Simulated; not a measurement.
# Fe6Ge6Mg, r2SCAN: a self-consistent calculation at fixed positions

Program: an electronic-structure code (development build), plane waves with its own PAW datasets. The cell is a slab in vacuum. It was generated, and needn't be a real material.

## Input

Lengths are in Å, energies in eV and positions fractional. Keys for the starting density, mixing and convergence are left out.

```yaml
crystal:
  lattice:
    - [4.988165, 0.0, 0.0]
    - [0.048001, 7.935347, 0.0]
    - [0.0, 0.0, 11.50328]
  atoms:
    - { symbol: Fe, position: [0.982853, 0.229674, 0.333529] }
    - { symbol: Fe, position: [0.441723, 0.270002, 0.357531] }
    - { symbol: Fe, position: [0.73823, 0.272435, 0.173979] }
    - { symbol: Fe, position: [0.768911, 0.744775, 0.135917] }
    - { symbol: Fe, position: [0.460584, 0.770052, 0.369298] }
    - { symbol: Fe, position: [0.97266, 0.72395, 0.371719] }
    - { symbol: Ge, position: [0.735074, 0.015068, 0.298339] }
    - { symbol: Ge, position: [0.720943, 0.973199, 0.033497] }
    - { symbol: Mg, position: [0.180306, 0.972282, 0.150859] }
    - { symbol: Ge, position: [0.248829, 0.295759, 0.156046] }
    - { symbol: Ge, position: [0.233206, 0.689608, 0.132234] }
    - { symbol: Ge, position: [0.719116, 0.519014, 0.274055] }
    - { symbol: Ge, position: [0.732663, 0.514752, 0.012591] }
kpoints:
  mp_grid: { grid: [4, 3, 1], shift: [0.5, 0.5, 0.0] }
magnetization:
  spin_polarized: false
scf:
  occupations: { method: fermi_dirac }
  lower_state_search: "off"
hamiltonian:
  pseudopotentials: { kind: paw }
  xc: r2scan
basis:
  ecutwfc: 500
```

## Result

- Free energy: -54640.5080 eV per cell, -4203.1160 eV per atom (its zero depends on the PAW datasets)
- Energy extrapolated to zero smearing: -54640.1194 eV per cell
- Valence electrons: 190
- k-points at the start of the run: 6
- Spin: not polarised

Electrons near each atom are the smooth valence density's integral over a sphere (radii in Å: Fe 1.40, Ge 1.40, Mg 1.40). The spheres may overlap, only waves up to 11 Å⁻¹ are summed, and the values aren't ionic charges.

| Atom | Electrons |
|---|---|
| Fe 1 | 15.97 |
| Fe 2 | 15.51 |
| Fe 3 | 16.01 |
| Fe 4 | 16.08 |
| Fe 5 | 15.34 |
| Fe 6 | 15.35 |
| Ge 7 | 13.21 |
| Ge 8 | 12.88 |
| Mg 9 | 9.17 |
| Ge 10 | 12.97 |
| Ge 11 | 12.92 |
| Ge 12 | 13.16 |
| Ge 13 | 12.65 |

Long-wave Fourier components of the smooth valence density, as the integral over the cell of the density times exp(-iG·r), in electrons:

| h k l | d, Å | Re | Im |
|---|---|---|---|
| 0 0 1 | 11.503 | 21.5 | -133 |
| 0 1 0 | 7.935 | -2.64 | 4.98 |
| 0 1 1 | 6.532 | -6.85 | 5.31 |
| 0 1 -1 | 6.532 | 1.05 | 4.40 |
| 0 0 2 | 5.752 | -29.7 | 0.90 |
| 1 0 0 | 4.988 | -0.20 | 39.2 |
| 0 1 2 | 4.657 | 3.85 | 20.8 |
| 0 1 -2 | 4.657 | -3.29 | 18.2 |
| 1 0 1 | 4.576 | 22.2 | 14.9 |
| 1 0 -1 | 4.576 | -18.7 | 19.3 |
| 1 1 0 | 4.235 | -1.85 | 0.76 |
| 1 -1 0 | 4.212 | 7.50 | -5.04 |
| 1 1 1 | 3.974 | -0.21 | -4.08 |
| 1 1 -1 | 3.974 | -1.14 | 0.24 |

This state isn't known to be the ground state. Spin polarisation was switched off, and a magnetic state may lie much lower.
